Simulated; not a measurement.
# K3Br3, a composed functional: a self-consistent calculation at fixed positions

Program: an electronic-structure code (development build), plane waves with its own PAW datasets. The cell is a known structure type with other elements put in, at an estimated volume, with no exact symmetry. It was generated, and needn't be a real material.

## Input

Lengths are in Å, energies in eV and positions fractional. Keys for the starting density, mixing and convergence are left out.

```yaml
crystal:
  lattice:
    - [2.34482455, 3.99529154, -0.01850579]
    - [-4.63237129, -0.03308104, 0.05550748]
    - [-0.15253003, 0.02934347, 12.41963113]
  atoms:
    - { symbol: K, position: [0.98839, 0.96074, 0.43727] }
    - { symbol: K, position: [0.948488, 0.983783, 0.768278] }
    - { symbol: K, position: [0.002517, 0.008472, 0.085396] }
    - { symbol: Br, position: [0.642304, 0.263267, 0.606923] }
    - { symbol: Br, position: [0.709721, 0.297973, 0.936411] }
    - { symbol: Br, position: [0.643213, 0.313581, 0.262734] }
kpoints:
  mp_grid: { grid: [5, 5, 2], shift: [0.5, 0.0, 0.0] }
magnetization:
  spin_polarized: false
scf:
  occupations: { method: fermi_dirac }
  lower_state_search: "off"
hamiltonian:
  pseudopotentials: { kind: paw }
  xc: { exchange: { pbe: 0.35, slater: 0.65 }, correlation: lda }
basis:
  ecutwfc: 420
```

## Result

- Free energy: -12781.1992 eV per cell, -2130.1999 eV per atom (its zero depends on the PAW datasets)
- Energy extrapolated to zero smearing: -12781.1992 eV per cell
- Valence electrons: 48
- k-points at the start of the run: 26
- Spin: not polarised

Electrons near each atom are the smooth valence density's integral over a sphere (radii in Å: K 1.40, Br 1.40). The spheres may overlap, only waves up to 11 Å⁻¹ are summed, and the values aren't ionic charges.

| Atom | Electrons |
|---|---|
| K 1 | 7.80 |
| K 2 | 7.83 |
| K 3 | 7.83 |
| Br 4 | 6.09 |
| Br 5 | 6.11 |
| Br 6 | 6.07 |

Long-wave Fourier components of the smooth valence density, as its integral over the cell times exp(-iG·r), in electrons:

| h k l | d, Å | Re | Im |
|---|---|---|---|
| 0 0 1 | 12.417 | 0.83 | 0.91 |
| 0 0 2 | 6.208 | 1.13 | -0.15 |
| 0 0 3 | 4.139 | -0.05 | -5.29 |
| 1 -1 0 | 4.028 | 9.35 | -8.77 |
| 1 0 0 | 3.978 | 11.7 | 13.4 |
| 0 1 0 | 3.978 | 15.0 | -10.8 |
| 1 -1 -1 | 3.852 | 2.25 | 2.66 |
| 0 1 1 | 3.814 | -0.16 | -0.11 |
| 1 -1 1 | 3.811 | -2.99 | 1.04 |
| 1 0 1 | 3.794 | -0.56 | 1.49 |
| 1 0 -1 | 3.783 | 3.71 | -0.20 |
| 0 1 -1 | 3.763 | -0.37 | -3.21 |
| 1 -1 -2 | 3.408 | 0.19 | -0.85 |
| 0 1 2 | 3.385 | -0.20 | -0.17 |

This state isn't known to be the ground state.
